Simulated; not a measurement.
# Eu2Mn2As2F2, a composed functional: a self-consistent calculation at fixed positions

Program: an electronic-structure code (development build), plane waves with its own PAW datasets. The cell is a known structure type with other elements put in, at an estimated volume. It was generated, and needn't be a real material.

## Input

Lengths are in Å, energies in eV and positions fractional. Keys for the starting density, mixing and convergence are left out.

```yaml
crystal:
  lattice:
    - [4.082676, 0.0, 0.0]
    - [0.0, 4.082676, 0.0]
    - [0.0, 0.0, 9.069382]
  atoms:
    - { symbol: Eu, position: [0.5, 0.0, 0.16119] }
    - { symbol: Eu, position: [0.0, 0.5, 0.83881] }
    - { symbol: Mn, position: [0.0, 0.0, 0.5] }
    - { symbol: Mn, position: [0.5, 0.5, 0.5] }
    - { symbol: As, position: [0.0, 0.5, 0.3411] }
    - { symbol: As, position: [0.5, 0.0, 0.6589] }
    - { symbol: F, position: [0.0, 0.0, 0.0] }
    - { symbol: F, position: [0.5, 0.5, 0.0] }
kpoints:
  mp_grid: { grid: [5, 5, 2], shift: [0.0, 0.0, 0.0] }
magnetization:
  spin_polarized: false
scf:
  occupations: { method: fermi_dirac, width: 0.1127 }
hamiltonian:
  pseudopotentials: { kind: paw }
  xc: { exchange: r2scan, correlation: pbe }
basis:
  ecutwfc: 500
```

## Result

- Free energy: -36705.9813 eV per cell, -4588.2477 eV per atom (its zero depends on the PAW datasets)
- Energy extrapolated to zero smearing: -36705.7288 eV per cell
- Valence electrons: 108
- k-points at the start of the run: 26 (the crystal's symmetry wasn't imposed)
- Spin: not polarised

Electrons near each atom are the smooth valence density's integral over a sphere (radii in Å: Eu 1.40, Mn 1.40, As 1.40, F 0.96). The spheres may overlap, only waves up to 11 Å⁻¹ are summed, and the values aren't ionic charges.

| Atom | Electrons |
|---|---|
| Eu 1 | 14.62 |
| Eu 2 | 14.62 |
| Mn 3 | 14.47 |
| Mn 4 | 14.46 |
| As 5 | 14.29 |
| As 6 | 14.29 |
| F 7 | 6.76 |
| F 8 | 6.76 |

Long-wave Fourier components of the smooth valence density, as its integral over the cell times exp(-iG·r), in electrons:

| h k l | d, Å | Re | Im |
|---|---|---|---|
| 0 0 1 | 9.069 | -14.0 | 0.00 |
| 0 0 2 | 4.535 | 16.3 | 0.00 |
| 0 1 1 | 3.723 | 0.00 | 0.03 |
| 0 1 -1 | 3.723 | -0.01 | -0.04 |
| 1 0 1 | 3.723 | -0.01 | -0.04 |
| 1 0 -1 | 3.723 | 0.00 | 0.03 |
| 0 1 2 | 3.034 | 0.00 | -35.9 |
| 0 1 -2 | 3.034 | -0.01 | 35.9 |
| 1 0 2 | 3.034 | -0.01 | 35.9 |
| 1 0 -2 | 3.034 | 0.00 | -35.9 |
| 0 0 3 | 3.023 | -9.06 | 0.00 |
| 1 1 0 | 2.887 | -7.28 | -0.01 |
| 1 -1 0 | 2.887 | -7.28 | 0.00 |
| 1 1 1 | 2.751 | -8.34 | -0.01 |

This state isn't known to be the ground state.
